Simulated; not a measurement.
# Gd2O6H6, r2SCAN +U: a self-consistent calculation at fixed positions

Program: an electronic-structure code (development build), plane waves with its own PAW datasets. The cell is a slab in vacuum. It was generated, and needn't be a real material.

## Input

Lengths are in Å, energies in eV and positions fractional. Keys for the starting density, mixing and convergence are left out.

```yaml
crystal:
  lattice:
    - [6.194243, 0.0, 0.0]
    - [3.294205, 5.296918, 0.0]
    - [0.0, 0.0, 11.671047]
  symmetry: { detect: false, time_reversal: true }
  atoms:
    - { symbol: Gd, position: [0.660334, 0.670282, 0.229794] }
    - { symbol: Gd, position: [0.326389, 0.326534, 0.079105] }
    - { symbol: O, position: [0.604602, 0.087984, 0.22052] }
    - { symbol: O, position: [0.930414, 0.67507, 0.077349] }
    - { symbol: O, position: [0.323479, 0.596023, 0.227538] }
    - { symbol: O, position: [0.399245, 0.915833, 0.074135] }
    - { symbol: O, position: [0.073663, 0.324836, 0.230864] }
    - { symbol: O, position: [0.692065, 0.39824, 0.079677] }
    - { symbol: H, position: [0.762117, 0.098692, 0.233865] }
    - { symbol: H, position: [0.923049, 0.843463, 0.083695] }
    - { symbol: H, position: [0.167908, 0.749752, 0.230081] }
    - { symbol: H, position: [0.241744, 0.916566, 0.078731] }
    - { symbol: H, position: [0.074846, 0.166696, 0.227962] }
    - { symbol: H, position: [0.828868, 0.254254, 0.065444] }
kpoints:
  mp_grid: { grid: [4, 4, 1], shift: [0.5, 0.0, 0.0] }
magnetization:
  spin_polarized: false
scf:
  occupations: { method: cold, width: 0.0886 }
hamiltonian:
  pseudopotentials: { kind: paw }
  xc: r2scan
  hubbard:
    projectors: all-electron-ortho-atomic
    sites: [{ species: Gd, l: f, u_eff: 3.41 }]
basis:
  ecutwfc: 500
```

## Result

- Free energy: -22187.3709 eV per cell, -1584.8122 eV per atom (its zero depends on the PAW datasets)
- Energy extrapolated to zero smearing: -22187.3632 eV per cell
- Valence electrons: 78
- k-points at the start of the run: 8
- Spin: not polarised

Electrons near each atom are the smooth valence density's integral over a sphere (radii in Å: Gd 1.40, O 0.95, H 0.66). The spheres may overlap, only waves up to 11 Å⁻¹ are summed, and the values aren't ionic charges.

| Atom | Electrons |
|---|---|
| Gd 1 | 15.71 |
| Gd 2 | 15.74 |
| O 3 | 5.79 |
| O 4 | 5.79 |
| O 5 | 5.87 |
| O 6 | 5.84 |
| O 7 | 5.83 |
| O 8 | 5.94 |
| H 9 | 0.93 |
| H 10 | 0.92 |
| H 11 | 1.16 |
| H 12 | 1.05 |
| H 13 | 1.03 |
| H 14 | 1.38 |

Eigenvalues of the Hubbard occupation matrices (for one spin):

- Gd 1 4f: 0.01 0.01 0.01 0.61 1.00 1.00 1.00
- Gd 2 4f: 0.01 0.01 0.02 0.58 1.00 1.00 1.00

Long-wave Fourier components of the smooth valence density, as its integral over the cell times exp(-iG·r), in electrons:

| h k l | d, Å | Re | Im |
|---|---|---|---|
| 0 0 1 | 11.671 | 38.6 | -55.2 |
| 0 0 2 | 5.835 | -14.0 | -38.1 |
| 1 1 0 | 5.433 | -16.7 | -0.96 |
| 0 1 0 | 5.297 | -16.4 | -0.49 |
| 1 0 0 | 5.260 | -15.8 | -0.38 |
| 1 1 1 | 4.926 | -12.8 | 16.2 |
| 1 1 -1 | 4.926 | -4.77 | -6.60 |
| 0 1 1 | 4.823 | -4.31 | 6.35 |
| 0 1 -1 | 4.823 | -10.8 | -17.6 |
| 1 0 1 | 4.795 | -3.99 | 5.94 |
| 1 0 -1 | 4.795 | -11.0 | -17.0 |
| 1 1 2 | 3.977 | 5.80 | 17.8 |
| 1 1 -2 | 3.977 | -2.02 | 0.92 |
| 0 1 2 | 3.922 | -0.59 | -2.13 |

This state isn't known to be the ground state.
